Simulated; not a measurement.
# Zr4C4, a composed functional: a self-consistent calculation at fixed positions

Program: an electronic-structure code (development build), plane waves with its own PAW datasets. The cell is strained, with displaced atoms. It was generated, and needn't be a real material.

## Input

Lengths are in Å, energies in eV and positions fractional. Keys for the starting density, mixing and convergence are left out.

```yaml
crystal:
  lattice:
    - [-4.991009, -0.042895, -0.033446]
    - [0.033446, -0.051613, 4.840413]
    - [2.555122, 4.73976, 2.385317]
  atoms:
    - { symbol: Zr, position: [0.038802, 0.00705, 0.031423] }
    - { symbol: Zr, position: [0.489222, 0.486665, 0.944864] }
    - { symbol: Zr, position: [0.782185, 0.765217, 0.496616] }
    - { symbol: Zr, position: [0.293004, 0.264254, 0.475395] }
    - { symbol: C, position: [0.7634, 0.241215, 0.557997] }
    - { symbol: C, position: [0.252189, 0.746366, 0.458217] }
    - { symbol: C, position: [0.072604, 0.484852, 0.043028] }
    - { symbol: C, position: [0.589153, 0.054052, 0.97811] }
kpoints:
  mp_grid: { grid: [4, 4, 4], shift: [0.0, 0.0, 0.5] }
magnetization:
  spin_polarized: false
scf:
  occupations: { method: fermi_dirac }
  lower_state_search: "off"
hamiltonian:
  pseudopotentials: { kind: paw }
  xc: { exchange: pbe, correlation: lda }
basis:
  ecutwfc: 420
```

## Result

- Free energy: -17941.1310 eV per cell, -2242.6414 eV per atom (its zero depends on the PAW datasets)
- Energy extrapolated to zero smearing: -17941.1030 eV per cell
- Valence electrons: 64
- k-points at the start of the run: 32
- Spin: not polarised

Electrons near each atom are the smooth valence density's integral over a sphere (radii in Å: Zr 1.40, C 1.06). The spheres may overlap, only waves up to 11 Å⁻¹ are summed, and the values aren't ionic charges.

| Atom | Electrons |
|---|---|
| Zr 1 | 10.46 |
| Zr 2 | 10.20 |
| Zr 3 | 9.97 |
| Zr 4 | 10.39 |
| C 5 | 3.75 |
| C 6 | 3.96 |
| C 7 | 3.87 |
| C 8 | 3.90 |

Long-wave Fourier components of the smooth valence density, as its integral over the cell times exp(-iG·r), in electrons:

| h k l | d, Å | Re | Im |
|---|---|---|---|
| 0 0 1 | 4.743 | -0.36 | -0.43 |
| 1 0 -1 | 4.449 | 4.51 | 2.96 |
| 1 0 0 | 4.384 | -0.37 | -2.21 |
| 0 1 0 | 4.349 | 0.01 | -2.55 |
| 0 1 1 | 4.273 | 1.28 | -5.50 |
| 1 -1 -1 | 3.498 | 0.11 | 2.31 |
| 1 1 0 | 3.450 | 1.68 | 6.83 |
| 1 1 -1 | 2.828 | 13.0 | -3.97 |
| 1 -1 0 | 2.820 | 12.9 | -0.63 |
| 1 -1 -2 | 2.811 | 11.5 | -4.83 |
| 1 1 1 | 2.754 | 12.1 | 0.70 |
| 1 0 -2 | 2.693 | -2.46 | 6.23 |
| 0 1 -1 | 2.674 | -0.69 | 0.07 |
| 1 0 1 | 2.650 | -2.20 | -4.51 |

This state isn't known to be the ground state.
